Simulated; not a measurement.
# F9Rb3Ca3, a composed functional: a self-consistent calculation at fixed positions

Program: an electronic-structure code (development build), plane waves with its own PAW datasets. The cell is a slab in vacuum. It was generated, and needn't be a real material.

## Input

Lengths are in Å, energies in eV and positions fractional. Keys for the starting density, mixing and convergence are left out.

```yaml
crystal:
  lattice:
    - [4.459685, 0.0, 0.0]
    - [0.136889, -6.190246, 0.0]
    - [0.0, 0.0, 18.298362]
  atoms:
    - { symbol: F, position: [0.481182, 0.641805, 0.04189] }
    - { symbol: F, position: [0.525659, 0.139333, 0.199875] }
    - { symbol: F, position: [0.533931, 0.604486, 0.40088] }
    - { symbol: F, position: [0.471032, 0.091201, 0.033362] }
    - { symbol: F, position: [0.509256, 0.611729, 0.21792] }
    - { symbol: F, position: [0.489947, 0.140139, 0.387486] }
    - { symbol: F, position: [0.052223, 0.898092, 0.132462] }
    - { symbol: F, position: [0.000941, 0.396186, 0.302494] }
    - { symbol: F, position: [0.986818, 0.862784, 0.480181] }
    - { symbol: Rb, position: [0.012119, 0.310538, 0.134487] }
    - { symbol: Rb, position: [0.985499, 0.868867, 0.316616] }
    - { symbol: Rb, position: [0.018989, 0.39472, 0.484265] }
    - { symbol: Ca, position: [0.447198, 0.903593, 0.125831] }
    - { symbol: Ca, position: [0.507969, 0.400211, 0.311531] }
    - { symbol: Ca, position: [0.51103, 0.875531, 0.505346] }
kpoints:
  mp_grid: { grid: [4, 3, 1], shift: [0.5, 0.5, 0.0] }
magnetization:
  spin_polarized: false
scf:
  occupations: { method: gaussian, width: 0.055 }
  lower_state_search: "off"
hamiltonian:
  pseudopotentials: { kind: paw }
  xc: { exchange: rpw86, correlation: pbe }
basis:
  ecutwfc: 420
```

## Result

- Free energy: -22773.2265 eV per cell, -1518.2151 eV per atom (its zero depends on the PAW datasets)
- Energy extrapolated to zero smearing: -22773.2099 eV per cell
- Valence electrons: 120
- k-points at the start of the run: 6
- Spin: not polarised

Electrons near each atom are the smooth valence density's integral over a sphere (radii in Å: F 0.96, Rb 1.40, Ca 1.40). The spheres may overlap, only waves up to 11 Å⁻¹ are summed, and the values aren't ionic charges.

| Atom | Electrons |
|---|---|
| F 1 | 6.51 |
| F 2 | 6.72 |
| F 3 | 6.70 |
| F 4 | 6.58 |
| F 5 | 6.69 |
| F 6 | 6.68 |
| F 7 | 6.81 |
| F 8 | 6.70 |
| F 9 | 6.69 |
| Rb 10 | 7.47 |
| Rb 11 | 7.43 |
| Rb 12 | 7.43 |
| Ca 13 | 9.52 |
| Ca 14 | 8.82 |
| Ca 15 | 8.37 |

Long-wave Fourier components of the smooth valence density, as the integral over the cell of the density times exp(-iG·r), in electrons:

| h k l | d, Å | Re | Im |
|---|---|---|---|
| 0 0 1 | 18.298 | -10.8 | -69.1 |
| 0 0 2 | 9.149 | 8.12 | -4.22 |
| 0 1 0 | 6.190 | 6.46 | 4.55 |
| 0 0 3 | 6.099 | -12.0 | -19.8 |
| 0 1 1 | 5.864 | 4.04 | -0.96 |
| 0 1 -1 | 5.864 | 10.4 | -3.72 |
| 0 1 2 | 5.127 | 16.9 | -3.70 |
| 0 1 -2 | 5.127 | 6.30 | 26.9 |
| 0 0 4 | 4.575 | 2.63 | -5.72 |
| 1 0 0 | 4.459 | -22.5 | -3.24 |
| 0 1 3 | 4.345 | -9.91 | -19.7 |
| 0 1 -3 | 4.345 | -20.3 | 0.52 |
| 1 0 1 | 4.332 | -10.5 | 6.30 |
| 1 0 -1 | 4.332 | -7.85 | -18.8 |

This state isn't known to be the ground state.
